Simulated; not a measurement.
# SrFeO2, r2SCAN +U: a self-consistent calculation at fixed positions

Program: an electronic-structure code (development build), plane waves with its own PAW datasets. The cell is strained, with displaced atoms. It was generated, and needn't be a real material.

## Input

Lengths are in Å, energies in eV and positions fractional. Keys for the starting density, mixing and convergence are left out.

```yaml
crystal:
  lattice:
    - [4.132336, -0.102987, -0.011015]
    - [-0.102987, 3.964447, 0.000984]
    - [-0.00959, 0.000857, 3.510702]
  atoms:
    - { symbol: Sr, position: [0.465703, 0.514797, 0.487212] }
    - { symbol: Fe, position: [0.005434, 0.035764, 0.015943] }
    - { symbol: O, position: [0.482153, 0.999634, 0.95257] }
    - { symbol: O, position: [0.001488, 0.462888, 0.96926] }
kpoints:
  mp_grid: { grid: [4, 5, 5], shift: [0.0, 0.0, 0.5] }
magnetization:
  spin_polarized: true
scf:
  occupations: { method: fermi_dirac }
hamiltonian:
  pseudopotentials: { kind: paw }
  xc: r2scan
  hubbard:
    projectors: all-electron-ortho-atomic
    sites: [{ species: Fe, l: d, u_eff: 4.78 }]
basis:
  ecutwfc: 500
```

## Result

- Free energy: -9179.6192 eV per cell, -2294.9048 eV per atom (its zero depends on the PAW datasets)
- Energy extrapolated to zero smearing: -9179.6168 eV per cell
- Valence electrons: 38
- k-points at the start of the run: 51
- Spin: collinear
- Total spin moment of the cell: about 4.0 μB

Electrons near each atom are the smooth valence density's integral over a sphere (radii in Å: Sr 1.40, Fe 1.40, O 0.95). The spheres may overlap, only waves up to 11 Å⁻¹ are summed, and the values aren't ionic charges. The spin moments are the program's own, from other spheres that don't overlap.

| Atom | Electrons | Spin moment, μB |
|---|---|---|
| Sr 1 | 8.09 | 0.00 |
| Fe 2 | 16.02 | 3.09 |
| O 3 | 5.71 | 0.11 |
| O 4 | 5.81 | 0.10 |

Eigenvalues of the Hubbard occupation matrices (spin up; spin down):

- Fe 2 3d: 0.96 0.99 1.00 1.00 1.00; 0.03 0.06 0.09 0.18 0.90

Long-wave Fourier components of the smooth valence density, as the integral over the cell of the density times exp(-iG·r), in electrons:

| h k l | d, Å | Re | Im |
|---|---|---|---|
| 1 0 0 | 4.128 | 6.78 | -2.47 |
| 0 1 0 | 3.961 | 6.51 | -3.53 |
| 0 0 1 | 3.511 | 16.3 | 0.80 |
| 1 -1 0 | 2.933 | 6.40 | 4.13 |
| 1 1 0 | 2.788 | 6.16 | -3.79 |
| 1 0 -1 | 2.682 | 14.5 | 1.17 |
| 1 0 1 | 2.667 | 14.5 | -1.15 |
| 0 1 1 | 2.627 | 13.9 | -3.83 |
| 0 1 -1 | 2.627 | 14.0 | -3.33 |
| 1 -1 -1 | 2.256 | -0.72 | 4.17 |
| 1 -1 1 | 2.247 | -0.28 | -1.53 |
| 1 1 -1 | 2.187 | -0.60 | -1.03 |
| 1 1 1 | 2.180 | -0.52 | -6.50 |
| 2 0 0 | 2.064 | 17.4 | 1.09 |

This state isn't known to be the ground state.
